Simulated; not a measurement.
# NbP, LDA +U with spin-orbit coupling: a self-consistent calculation at fixed positions

Program: an electronic-structure code (development build), plane waves with its own PAW datasets. The cell is a known structure type with other elements put in, at an estimated volume, with no exact symmetry. It was generated, and needn't be a real material.

## Input

Lengths are in Å, energies in eV and positions fractional. Keys for the starting density, mixing and convergence are left out.

```yaml
crystal:
  lattice:
    - [0.0, 2.57873492, 2.57873492]
    - [2.57873492, 0.0, 2.57873492]
    - [2.57873492, 2.57873492, 0.0]
  atoms:
    - { symbol: Nb, position: [0.97967967, 0.012143038, 0.007553281] }
    - { symbol: P, position: [0.496833172, 0.497612179, 0.51240441] }
kpoints:
  mp_grid: { grid: [6, 6, 6], shift: [0.0, 0.0, 0.0] }
magnetization:
  noncollinear: true
  spin_orbit: true
scf:
  occupations: { method: fermi_dirac }
hamiltonian:
  pseudopotentials: { kind: paw_fr }
  xc: lda
  hubbard:
    projectors: all-electron-ortho-atomic
    sites: [{ species: Nb, l: d, u_eff: 1.63 }]
basis:
  ecutwfc: 420
```

## Result

- Free energy: -5168.7415 eV per cell, -2584.3707 eV per atom (its zero depends on the PAW datasets)
- Energy extrapolated to zero smearing: -5168.7052 eV per cell
- Valence electrons: 18
- k-points at the start of the run: 112
- Spin: spinor wavefunctions, with every site's spin moment under 0.01 μB

Electrons near each atom are the smooth valence density's integral over a sphere (radii in Å: Nb 1.40, P 1.39). The spheres may overlap, only waves up to 11 Å⁻¹ are summed, and the values aren't ionic charges.

| Atom | Electrons |
|---|---|
| Nb 1 | 11.37 |
| P 2 | 4.91 |

Eigenvalues of the Hubbard occupation matrices (spin and orbital together):

- Nb 1 4d: 0.41 0.41 0.43 0.43 0.43 0.43 0.46 0.46 0.46 0.46

Long-wave Fourier components of the smooth valence density, as its integral over the cell times exp(-iG·r), in electrons:

| h k l | d, Å | Re | Im |
|---|---|---|---|
| 0 0 1 | 2.978 | 4.91 | -0.17 |
| 0 1 0 | 2.978 | 4.90 | -0.55 |
| 1 0 0 | 2.978 | 4.86 | 0.84 |
| 1 1 1 | 2.978 | 4.92 | 0.11 |
| 0 1 1 | 2.579 | 6.73 | -0.76 |
| 1 0 1 | 2.579 | 6.75 | 0.38 |
| 1 1 0 | 2.579 | 6.76 | 0.33 |
| 0 1 -1 | 1.823 | 3.15 | -0.07 |
| 1 0 -1 | 1.823 | 3.11 | 0.54 |
| 1 1 2 | 1.823 | 3.15 | -0.15 |
| 1 2 1 | 1.823 | 3.15 | -0.22 |
| 1 -1 0 | 1.823 | 3.09 | 0.61 |
| 2 1 1 | 1.823 | 3.12 | 0.39 |
| 0 1 2 | 1.555 | 2.18 | -0.36 |

This state isn't known to be the ground state.
